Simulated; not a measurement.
# Ge2S4N4C4, r2SCAN: a self-consistent calculation at fixed positions

Program: an electronic-structure code (development build), plane waves with its own PAW datasets. The cell is a slab in vacuum. It was generated, and needn't be a real material.

## Input

Lengths are in Å, energies in eV and positions fractional. Keys for the starting density, mixing and convergence are left out.

```yaml
crystal:
  lattice:
    - [4.827892, 0.0, 0.0]
    - [-0.534611, 5.616192, 0.0]
    - [0.0, 0.0, 25.49015667]
  atoms:
    - { symbol: Ge, position: [0.433876, 0.86316, 0.66653795] }
    - { symbol: Ge, position: [0.210153, 0.661525, 0.48024047] }
    - { symbol: S, position: [0.032534, 0.589154, 0.60891472] }
    - { symbol: S, position: [0.605807, 0.938788, 0.53541764] }
    - { symbol: S, position: [0.041442, 0.169142, 0.42962962] }
    - { symbol: S, position: [0.856179, 0.694822, 0.33346205] }
    - { symbol: "N", position: [0.147383, 0.121098, 0.63099703] }
    - { symbol: "N", position: [0.498818, 0.395126, 0.51609925] }
    - { symbol: "N", position: [0.401382, 0.193156, 0.34568266] }
    - { symbol: "N", position: [0.496785, 0.680521, 0.417726] }
    - { symbol: C, position: [0.097428, 0.316505, 0.62129557] }
    - { symbol: C, position: [0.536156, 0.205759, 0.52392787] }
    - { symbol: C, position: [0.252219, 0.179047, 0.38074193] }
    - { symbol: C, position: [0.638911, 0.683709, 0.38313516] }
kpoints:
  mp_grid: { grid: [4, 3, 1], shift: [0.0, 0.5, 0.0] }
magnetization:
  spin_polarized: false
scf:
  occupations: { method: fermi_dirac, width: 0.0451 }
  lower_state_search: "off"
hamiltonian:
  pseudopotentials: { kind: paw }
  xc: r2scan
efield:
  axis: 3
  dipole_correction: true
basis:
  ecutwfc: 500
```

## Result

- Free energy: -14766.5849 eV per cell, -1054.7561 eV per atom (its zero depends on the PAW datasets)
- Energy extrapolated to zero smearing: -14766.5318 eV per cell
- Valence electrons: 88
- k-points at the start of the run: 7
- Spin: not polarised

Electrons near each atom are the smooth valence density's integral over a sphere (radii in Å: Ge 1.40, S 1.32, N 1.02, C 1.06). The spheres may overlap, only waves up to 11 Å⁻¹ are summed, and the values aren't ionic charges.

| Atom | Electrons |
|---|---|
| Ge 1 | 12.31 |
| Ge 2 | 12.40 |
| S 3 | 5.59 |
| S 4 | 5.70 |
| S 5 | 5.63 |
| S 6 | 5.47 |
| N 7 | 5.30 |
| N 8 | 5.45 |
| N 9 | 5.28 |
| N 10 | 5.50 |
| C 11 | 4.83 |
| C 12 | 5.12 |
| C 13 | 5.01 |
| C 14 | 5.03 |

Long-wave Fourier components of the smooth valence density, as its integral over the cell times exp(-iG·r), in electrons:

| h k l | d, Å | Re | Im |
|---|---|---|---|
| 0 0 1 | 25.490 | -67.5 | 3.14 |
| 0 0 2 | 12.745 | 23.2 | -1.46 |
| 0 0 3 | 8.497 | 10.6 | -4.72 |
| 0 0 4 | 6.372 | -13.5 | 10.2 |
| 0 1 0 | 5.616 | 1.76 | 11.8 |
| 0 1 1 | 5.485 | -1.18 | -0.67 |
| 0 1 -1 | 5.485 | 5.12 | -15.2 |
| 0 1 2 | 5.139 | -8.25 | -6.57 |
| 0 1 -2 | 5.139 | -10.1 | 8.32 |
| 0 0 5 | 5.098 | -5.43 | -9.87 |
| 1 0 0 | 4.806 | -12.3 | -19.8 |
| 1 0 1 | 4.723 | 14.5 | 13.4 |
| 1 0 -1 | 4.723 | 2.24 | 18.2 |
| 0 1 3 | 4.685 | 18.3 | 2.47 |

This state isn't known to be the ground state.
